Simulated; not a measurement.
# Sn2Pr6, PBE: a self-consistent calculation at fixed positions

Program: an electronic-structure code (development build), plane waves with its own PAW datasets. The cell matches entry 1538089 of the Crystallography Open Database, at 0.985 times its volume per atom.

## Input

Lengths are in Å, energies in eV and positions fractional. Keys for the starting density, mixing and convergence are left out.

```yaml
crystal:
  lattice:
    - [4.96455325, 4.96455325, 0.0]
    - [0.0, 4.96455325, 4.96455325]
    - [4.96455325, 0.0, 4.96455325]
  atoms:
    - { symbol: Sn, position: [0.0, 0.0, 0.0] }
    - { symbol: Sn, position: [0.5, 0.5, 0.5] }
    - { symbol: Pr, position: [0.0, 0.5, 0.0], spin: 2.0 }
    - { symbol: Pr, position: [0.5, 0.0, 0.5], spin: -2.0 }
    - { symbol: Pr, position: [0.0, 0.0, 0.5], spin: 2.0 }
    - { symbol: Pr, position: [0.5, 0.5, 0.0], spin: -2.0 }
    - { symbol: Pr, position: [0.0, 0.5, 0.5], spin: 2.0 }
    - { symbol: Pr, position: [0.5, 0.0, 0.0], spin: -2.0 }
kpoints:
  mp_grid: { grid: [3, 3, 3], shift: [0.0, 0.0, 0.0] }
magnetization:
  spin_polarized: true
scf:
  occupations: { method: fermi_dirac }
hamiltonian:
  pseudopotentials: { kind: paw }
  xc: pbe
basis:
  ecutwfc: 420
```

## Result

- Free energy: -53659.5375 eV per cell, -6707.4422 eV per atom (its zero depends on the PAW datasets)
- Energy extrapolated to zero smearing: -53659.0316 eV per cell
- Valence electrons: 106
- k-points at the start of the run: 14 (the crystal's symmetry wasn't imposed)
- Spin: collinear
- Total spin moment of the cell: about 0.0 μB

Electrons near each atom are the smooth valence density's integral over a sphere (radii in Å: Sn 1.40, Pr 1.40). The spheres may overlap, only waves up to 11 Å⁻¹ are summed, and the values aren't ionic charges. The spin moments are the program's own, from other spheres that don't overlap.

| Atom | Electrons | Spin moment, μB |
|---|---|---|
| Sn 1 | 12.28 | 0.00 |
| Sn 2 | 12.28 | 0.00 |
| Pr 3 | 10.52 | 2.31 |
| Pr 4 | 10.52 | -2.31 |
| Pr 5 | 10.52 | 2.31 |
| Pr 6 | 10.52 | -2.31 |
| Pr 7 | 10.52 | 2.31 |
| Pr 8 | 10.52 | -2.31 |

Long-wave Fourier components of the smooth valence density, as its integral over the cell times exp(-iG·r), in electrons:

| h k l | d, Å | Re | Im |
|---|---|---|---|
| 1 1 0 | 4.965 | 3.98 | 0.00 |
| 0 1 1 | 4.965 | 3.98 | 0.00 |
| 1 0 1 | 4.965 | 3.98 | 0.00 |
| 1 2 1 | 3.510 | 5.02 | 0.00 |
| 1 -1 0 | 3.510 | 5.04 | 0.00 |
| 2 1 1 | 3.510 | 5.03 | 0.00 |
| 0 1 -1 | 3.510 | 5.02 | 0.00 |
| 1 0 -1 | 3.510 | 5.03 | 0.00 |
| 1 1 2 | 3.510 | 5.01 | 0.00 |
| 0 2 0 | 2.866 | 47.0 | 0.00 |
| 2 0 0 | 2.866 | 47.0 | 0.00 |
| 2 2 2 | 2.866 | 47.0 | 0.00 |
| 0 0 2 | 2.866 | 47.0 | 0.00 |
| 2 2 0 | 2.482 | 38.2 | 0.00 |

A later search on this cell and these settings reached a state 29 meV per atom lower, so the state above isn't the ground state. An open f shell has many self-consistent states, and a run often ends in a higher one.
